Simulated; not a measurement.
# As2K4Be, a composed functional: a self-consistent calculation at fixed positions

Program: an electronic-structure code (development build), plane waves with its own PAW datasets. The cell is a crystal's, with a point defect. It was generated, and needn't be a real material.

## Input

Lengths are in Å, energies in eV and positions fractional. Keys for the starting density, mixing and convergence are left out.

```yaml
crystal:
  lattice:
    - [2.883231, 5.027419, 0.01053]
    - [-2.90461, 5.039762, -0.072751]
    - [0.133204, -3.410108, 8.714969]
  atoms:
    - { symbol: As, position: [0.994876, 0.998349, 0.99007] }
    - { symbol: K, position: [0.370189, 0.376469, 0.128554] }
    - { symbol: K, position: [0.623862, 0.61582, 0.872243] }
    - { symbol: Be, position: [0.081843, 0.078767, 0.232153] }
    - { symbol: As, position: [0.929416, 0.908515, 0.763616] }
    - { symbol: K, position: [0.221406, 0.203445, 0.627691] }
    - { symbol: K, position: [0.797509, 0.786558, 0.377606] }
kpoints:
  mp_grid: { grid: [4, 4, 2], shift: [0.0, 0.5, 0.0] }
magnetization:
  spin_polarized: false
scf:
  occupations: { method: fermi_dirac }
  lower_state_search: "off"
hamiltonian:
  pseudopotentials: { kind: paw }
  xc: { exchange: b88, correlation: pbe }
basis:
  ecutwfc: 420
```

## Result

- Free energy: -15994.6577 eV per cell, -2284.9511 eV per atom (its zero depends on the PAW datasets)
- Energy extrapolated to zero smearing: -15994.6495 eV per cell
- Valence electrons: 68
- k-points at the start of the run: 16
- Spin: not polarised

Electrons near each atom are the smooth valence density's integral over a sphere (radii in Å: As 1.40, K 1.40, Be 1.31). The spheres may overlap, only waves up to 11 Å⁻¹ are summed, and the values aren't ionic charges.

| Atom | Electrons |
|---|---|
| As 1 | 14.66 |
| K 2 | 7.84 |
| K 3 | 7.84 |
| Be 4 | 1.61 |
| As 5 | 14.59 |
| K 6 | 7.83 |
| K 7 | 7.83 |

Long-wave Fourier components of the smooth valence density, as its integral over the cell times exp(-iG·r), in electrons:

| h k l | d, Å | Re | Im |
|---|---|---|---|
| 0 0 1 | 8.691 | 15.4 | 13.4 |
| 1 1 -1 | 4.953 | 19.8 | -5.96 |
| 1 0 0 | 4.935 | 19.3 | 4.90 |
| 0 1 0 | 4.906 | 18.3 | 6.35 |
| 0 1 -1 | 4.739 | 9.27 | -10.1 |
| 1 1 0 | 4.676 | 8.37 | 10.5 |
| 1 0 -1 | 4.646 | 8.61 | -9.65 |
| 0 0 2 | 4.346 | -1.81 | 3.12 |
| 1 1 -2 | 4.008 | 0.39 | -11.6 |
| 1 0 1 | 4.008 | 1.03 | 10.7 |
| 0 1 1 | 3.921 | -0.52 | 10.2 |
| 0 1 -2 | 3.676 | 21.9 | -7.49 |
| 1 1 1 | 3.599 | 21.1 | 7.22 |
| 1 0 -2 | 3.578 | 21.2 | -7.05 |

This state isn't known to be the ground state.
